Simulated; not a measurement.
# Cl2MgP6, PBE: a self-consistent calculation at fixed positions

Program: an electronic-structure code (development build), plane waves with its own PAW datasets. The cell is a known structure type with other elements put in, at an estimated volume. It was generated, and needn't be a real material.

## Input

Lengths are in Å, energies in eV and positions fractional. Keys for the starting density, mixing and convergence are left out.

```yaml
crystal:
  lattice:
    - [6.1789, 0.0, 0.0]
    - [-3.08945, 5.351088, 0.0]
    - [0.0, 0.0, 4.601308]
  atoms:
    - { symbol: Cl, position: [0.3333, 0.6667, 0.2641] }
    - { symbol: Cl, position: [0.6667, 0.3333, 0.7359] }
    - { symbol: Mg, position: [0.0, 0.0, 0.0] }
    - { symbol: P, position: [0.8221, 0.1779, 0.243] }
    - { symbol: P, position: [0.8221, 0.6442, 0.243] }
    - { symbol: P, position: [0.3558, 0.1779, 0.243] }
    - { symbol: P, position: [0.1779, 0.8221, 0.757] }
    - { symbol: P, position: [0.6442, 0.8221, 0.757] }
    - { symbol: P, position: [0.1779, 0.3558, 0.757] }
kpoints:
  mp_grid: { grid: [4, 4, 4], shift: [0.0, 0.0, 0.5] }
magnetization:
  spin_polarized: false
scf:
  occupations: { method: fermi_dirac }
  lower_state_search: "off"
hamiltonian:
  pseudopotentials: { kind: paw }
  xc: pbe
basis:
  ecutwfc: 420
```

## Result

- Free energy: -8606.4246 eV per cell, -956.2694 eV per atom (its zero depends on the PAW datasets)
- Energy extrapolated to zero smearing: -8606.3203 eV per cell
- Valence electrons: 54
- k-points at the start of the run: 20
- Spin: not polarised

Electrons near each atom are the smooth valence density's integral over a sphere (radii in Å: Cl 1.28, Mg 1.40, P 1.39). The spheres may overlap, only waves up to 11 Å⁻¹ are summed, and the values aren't ionic charges.

| Atom | Electrons |
|---|---|
| Cl 1 | 6.15 |
| Cl 2 | 6.15 |
| Mg 3 | 10.58 |
| P 4 | 4.12 |
| P 5 | 4.12 |
| P 6 | 4.12 |
| P 7 | 4.12 |
| P 8 | 4.12 |
| P 9 | 4.12 |

Long-wave Fourier components of the smooth valence density, as its integral over the cell times exp(-iG·r), in electrons:

| h k l | d, Å | Re | Im |
|---|---|---|---|
| 0 1 0 | 5.351 | 4.99 | 0.00 |
| 1 0 0 | 5.351 | 4.99 | 0.00 |
| 1 -1 0 | 5.351 | 4.99 | 0.00 |
| 0 0 1 | 4.601 | 8.37 | 0.00 |
| 0 1 1 | 3.489 | 10.8 | 0.00 |
| 0 1 -1 | 3.489 | 5.38 | 0.00 |
| 1 0 1 | 3.489 | 5.38 | 0.00 |
| 1 0 -1 | 3.489 | 10.8 | 0.00 |
| 1 -1 1 | 3.489 | 10.8 | 0.00 |
| 1 -1 -1 | 3.489 | 5.38 | 0.00 |
| 1 1 0 | 3.090 | 11.1 | 0.00 |
| 1 -2 0 | 3.090 | 11.1 | 0.00 |
| 2 -1 0 | 3.090 | 11.1 | 0.00 |
| 0 2 0 | 2.675 | 0.24 | 0.00 |

This state isn't known to be the ground state.
